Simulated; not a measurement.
# F2Pt2, r2SCAN: a self-consistent calculation at fixed positions

Program: an electronic-structure code (development build), plane waves with its own PAW datasets. The cell is a known structure type with other elements put in, at an estimated volume. It was generated, and needn't be a real material.

## Input

Lengths are in Å, energies in eV and positions fractional. Keys for the starting density, mixing and convergence are left out.

```yaml
crystal:
  lattice:
    - [3.406526, 0.0, 0.0]
    - [-1.703263, 2.950141, 0.0]
    - [0.0, 0.0, 4.674378]
  atoms:
    - { symbol: F, position: [0.3333, 0.6667, 0.25] }
    - { symbol: F, position: [0.6666, 0.3333, 0.75] }
    - { symbol: Pt, position: [0.0, 0.0, 0.0] }
    - { symbol: Pt, position: [0.0, 0.0, 0.5] }
kpoints:
  mp_grid: { grid: [6, 6, 4], shift: [0.0, 0.0, 0.0] }
magnetization:
  spin_polarized: false
scf:
  occupations: { method: fermi_dirac }
  lower_state_search: "off"
hamiltonian:
  pseudopotentials: { kind: paw }
  xc: r2scan
basis:
  ecutwfc: 500
```

## Result

- Free energy: -26683.9911 eV per cell, -6670.9978 eV per atom (its zero depends on the PAW datasets)
- Energy extrapolated to zero smearing: -26683.9129 eV per cell
- Valence electrons: 50
- k-points at the start of the run: 39
- Spin: not polarised

Electrons near each atom are the smooth valence density's integral over a sphere (radii in Å: F 0.96, Pt 1.40). The spheres may overlap, only waves up to 11 Å⁻¹ are summed, and the values aren't ionic charges.

| Atom | Electrons |
|---|---|
| F 1 | 6.75 |
| F 2 | 6.75 |
| Pt 3 | 17.25 |
| Pt 4 | 17.25 |

Long-wave Fourier components of the smooth valence density, as its integral over the cell times exp(-iG·r), in electrons:

| h k l | d, Å | Re | Im |
|---|---|---|---|
| 0 1 0 | 2.950 | 16.1 | 0.00 |
| 1 0 0 | 2.950 | 16.1 | 0.00 |
| 1 -1 0 | 2.950 | 16.1 | 0.00 |
| 0 1 1 | 2.495 | 8.35 | 0.00 |
| 0 1 -1 | 2.495 | -8.35 | 0.00 |
| 1 0 1 | 2.495 | -8.35 | 0.00 |
| 1 0 -1 | 2.495 | 8.35 | 0.00 |
| 1 -1 1 | 2.495 | 8.35 | 0.00 |
| 1 -1 -1 | 2.495 | -8.35 | 0.00 |
| 0 0 2 | 2.337 | 7.32 | 0.00 |
| 0 1 2 | 1.832 | 14.6 | 0.00 |
| 0 1 -2 | 1.832 | 14.6 | 0.00 |
| 1 0 2 | 1.832 | 14.6 | 0.00 |
| 1 0 -2 | 1.832 | 14.6 | 0.00 |

This state isn't known to be the ground state.
